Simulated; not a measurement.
# AlCu2, PBE: a self-consistent calculation at fixed positions

Program: an electronic-structure code (development build), plane waves with its own PAW datasets. The system is an isolated atom, molecule or cluster in a periodic box.

## Input

Lengths are in Å, energies in eV and positions fractional. Keys for the starting density, mixing and convergence are left out.

```yaml
crystal:
  lattice:
    - [14.328835, 0.0, 0.0]
    - [0.0, 14.39136, 0.0]
    - [0.0, 0.0, 12.520194]
  atoms:
    - { symbol: Al, position: [0.41779099, 0.584024148, 0.478144198] }
    - { symbol: Cu, position: [0.442714522, 0.415975852, 0.521855802] }
    - { symbol: Cu, position: [0.58220901, 0.512451627, 0.508766953] }
kpoints:
  mp_grid: { grid: [1, 1, 1], shift: [0.0, 0.0, 0.0] }
magnetization:
  spin_polarized: false
scf:
  occupations: { method: fermi_dirac }
  lower_state_search: "off"
hamiltonian:
  pseudopotentials: { kind: paw }
  xc: pbe
basis:
  ecutwfc: 420
```

## Result

- Free energy: -13781.8982 eV per cell, -4593.9661 eV per atom (its zero depends on the PAW datasets)
- Energy extrapolated to zero smearing: -13781.8288 eV per cell
- Valence electrons: 41
- k-points at the start of the run: 1
- Spin: not polarised

Electrons near each atom are the smooth valence density's integral over a sphere (radii in Å: Al 1.40, Cu 1.40). The spheres may overlap, only waves up to 11 Å⁻¹ are summed, and the values aren't ionic charges.

| Atom | Electrons |
|---|---|
| Al 1 | 1.70 |
| Cu 2 | 18.16 |
| Cu 3 | 18.13 |

Long-wave Fourier components of the smooth valence density, as its integral over the cell times exp(-iG·r), in electrons:

| h k l | d, Å | Re | Im |
|---|---|---|---|
| 0 1 0 | 14.391 | -37.3 | -6.59 |
| 1 0 0 | 14.329 | -36.2 | 1.30 |
| 0 0 1 | 12.520 | -39.8 | 3.20 |
| 1 1 0 | 10.154 | 29.5 | 3.96 |
| 1 -1 0 | 10.154 | 36.2 | -8.73 |
| 0 1 1 | 9.446 | 37.6 | 3.59 |
| 0 1 -1 | 9.446 | 34.8 | 9.39 |
| 1 0 1 | 9.428 | 35.4 | -4.36 |
| 1 0 -1 | 9.428 | 35.0 | 1.52 |
| 1 1 1 | 7.886 | -30.1 | -1.69 |
| 1 1 -1 | 7.886 | -27.3 | -5.87 |
| 1 -1 1 | 7.886 | -34.2 | 11.9 |
| 1 -1 -1 | 7.886 | -36.4 | 5.48 |
| 0 2 0 | 7.196 | 27.7 | 11.0 |

This state isn't known to be the ground state.
